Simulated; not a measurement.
# As2Cu2, r2SCAN: a self-consistent calculation at fixed positions

Program: an electronic-structure code (development build), plane waves with its own PAW datasets. The cell is a known structure type with other elements put in, at an estimated volume. It was generated, and needn't be a real material.

## Input

Lengths are in Å, energies in eV and positions fractional. Keys for the starting density, mixing and convergence are left out.

```yaml
crystal:
  lattice:
    - [3.87439537, 0.0, 0.0]
    - [-1.93719769, 3.35532911, 0.0]
    - [0.0, 0.0, 5.41853896]
  atoms:
    - { symbol: As, position: [0.3333, 0.6667, 0.25] }
    - { symbol: As, position: [0.6666, 0.3333, 0.75] }
    - { symbol: Cu, position: [0.0, 0.0, 0.0] }
    - { symbol: Cu, position: [0.0, 0.0, 0.5] }
kpoints:
  mp_grid: { grid: [5, 5, 4], shift: [0.0, 0.0, 0.5] }
magnetization:
  spin_polarized: false
scf:
  occupations: { method: fermi_dirac }
  lower_state_search: "off"
hamiltonian:
  pseudopotentials: { kind: paw }
  xc: r2scan
basis:
  ecutwfc: 500
```

## Result

- Free energy: -22991.1323 eV per cell, -5747.7831 eV per atom (its zero depends on the PAW datasets)
- Energy extrapolated to zero smearing: -22991.0996 eV per cell
- Valence electrons: 68
- k-points at the start of the run: 18
- Spin: not polarised

Electrons near each atom are the smooth valence density's integral over a sphere (radii in Å: As 1.40, Cu 1.40). The spheres may overlap, only waves up to 11 Å⁻¹ are summed, and the values aren't ionic charges.

| Atom | Electrons |
|---|---|
| As 1 | 13.99 |
| As 2 | 13.99 |
| Cu 3 | 18.56 |
| Cu 4 | 18.56 |

Long-wave Fourier components of the smooth valence density, as its integral over the cell times exp(-iG·r), in electrons:

| h k l | d, Å | Re | Im |
|---|---|---|---|
| 0 1 0 | 3.355 | 19.8 | 0.00 |
| 1 0 0 | 3.355 | 19.7 | 0.00 |
| 1 -1 0 | 3.355 | 19.7 | 0.00 |
| 0 1 1 | 2.853 | 16.7 | 0.00 |
| 0 1 -1 | 2.853 | -16.7 | 0.00 |
| 1 0 1 | 2.853 | -16.7 | -0.01 |
| 1 0 -1 | 2.853 | 16.7 | 0.01 |
| 1 -1 1 | 2.853 | 16.7 | 0.01 |
| 1 -1 -1 | 2.853 | -16.7 | -0.01 |
| 0 0 2 | 2.709 | 9.02 | 0.00 |
| 0 1 2 | 2.108 | 31.2 | 0.00 |
| 0 1 -2 | 2.108 | 31.2 | 0.00 |
| 1 0 2 | 2.108 | 31.2 | 0.00 |
| 1 0 -2 | 2.108 | 31.2 | 0.00 |

This state isn't known to be the ground state.
